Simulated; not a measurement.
# Mo2P2O10, a composed functional: a self-consistent calculation at fixed positions

Program: an electronic-structure code (development build), plane waves with its own PAW datasets. The cell is disordered. It was generated, and needn't be a real material.

## Input

Lengths are in Å, energies in eV and positions fractional. Keys for the starting density, mixing and convergence are left out.

```yaml
crystal:
  lattice:
    - [6.991975, 0.033516, 0.019068]
    - [-0.960075, 5.508998, -0.204509]
    - [-0.279429, -0.245863, 4.565053]
  atoms:
    - { symbol: Mo, position: [0.151813, 0.834512, 0.472316] }
    - { symbol: Mo, position: [0.626348, 0.198571, 0.417663] }
    - { symbol: P, position: [0.768727, 0.505783, 0.960476] }
    - { symbol: P, position: [0.358799, 0.414916, 0.060417] }
    - { symbol: O, position: [0.843086, 0.907467, 0.17761] }
    - { symbol: O, position: [0.471599, 0.646118, 0.5482] }
    - { symbol: O, position: [0.994296, 0.383721, 0.519692] }
    - { symbol: O, position: [0.916673, 0.08841, 0.726883] }
    - { symbol: O, position: [0.754567, 0.668991, 0.494839] }
    - { symbol: O, position: [0.134912, 0.071883, 0.006598] }
    - { symbol: O, position: [0.264845, 0.309195, 0.543682] }
    - { symbol: O, position: [0.568659, 0.775462, 0.087418] }
    - { symbol: O, position: [0.295819, 0.78265, 0.977505] }
    - { symbol: O, position: [0.489111, 0.051909, 0.889448] }
kpoints:
  mp_grid: { grid: [3, 4, 4], shift: [0.5, 0.0, 0.0] }
magnetization:
  spin_polarized: false
scf:
  occupations: { method: fermi_dirac }
  lower_state_search: "off"
hamiltonian:
  pseudopotentials: { kind: paw }
  xc: { exchange: { pbe: 0.88, slater: 0.12 }, correlation: lyp }
basis:
  ecutwfc: 420
```

## Result

- Free energy: -16990.6336 eV per cell, -1213.6167 eV per atom (its zero depends on the PAW datasets)
- Energy extrapolated to zero smearing: -16990.4026 eV per cell
- Valence electrons: 98
- k-points at the start of the run: 26
- Spin: not polarised

Electrons near each atom are the smooth valence density's integral over a sphere (radii in Å: Mo 1.40, P 1.39, O 0.95). The spheres may overlap, only waves up to 11 Å⁻¹ are summed, and the values aren't ionic charges.

| Atom | Electrons |
|---|---|
| Mo 1 | 11.76 |
| Mo 2 | 11.89 |
| P 3 | 3.82 |
| P 4 | 3.87 |
| O 5 | 5.29 |
| O 6 | 5.28 |
| O 7 | 5.27 |
| O 8 | 5.24 |
| O 9 | 5.28 |
| O 10 | 5.30 |
| O 11 | 5.31 |
| O 12 | 5.32 |
| O 13 | 5.35 |
| O 14 | 5.33 |

Long-wave Fourier components of the smooth valence density, as its integral over the cell times exp(-iG·r), in electrons:

| h k l | d, Å | Re | Im |
|---|---|---|---|
| 1 0 0 | 6.876 | -4.39 | -1.24 |
| 0 1 0 | 5.495 | 12.0 | 4.32 |
| 1 -1 0 | 4.706 | 0.38 | -1.17 |
| 0 0 1 | 4.554 | -13.5 | -2.11 |
| 1 1 0 | 3.971 | 8.08 | -2.83 |
| 1 0 -1 | 3.931 | -11.3 | -5.18 |
| 1 0 1 | 3.675 | -0.35 | -0.23 |
| 0 1 -1 | 3.672 | 5.36 | 6.09 |
| 2 0 0 | 3.438 | -1.89 | -7.61 |
| 0 1 1 | 3.361 | 15.0 | 4.52 |
| 1 -1 1 | 3.318 | 0.10 | 3.79 |
| 1 -1 -1 | 3.229 | 6.85 | 5.74 |
| 2 -1 0 | 3.171 | 4.11 | -1.02 |
| 1 1 -1 | 3.166 | -10.9 | -6.96 |

This state isn't known to be the ground state.
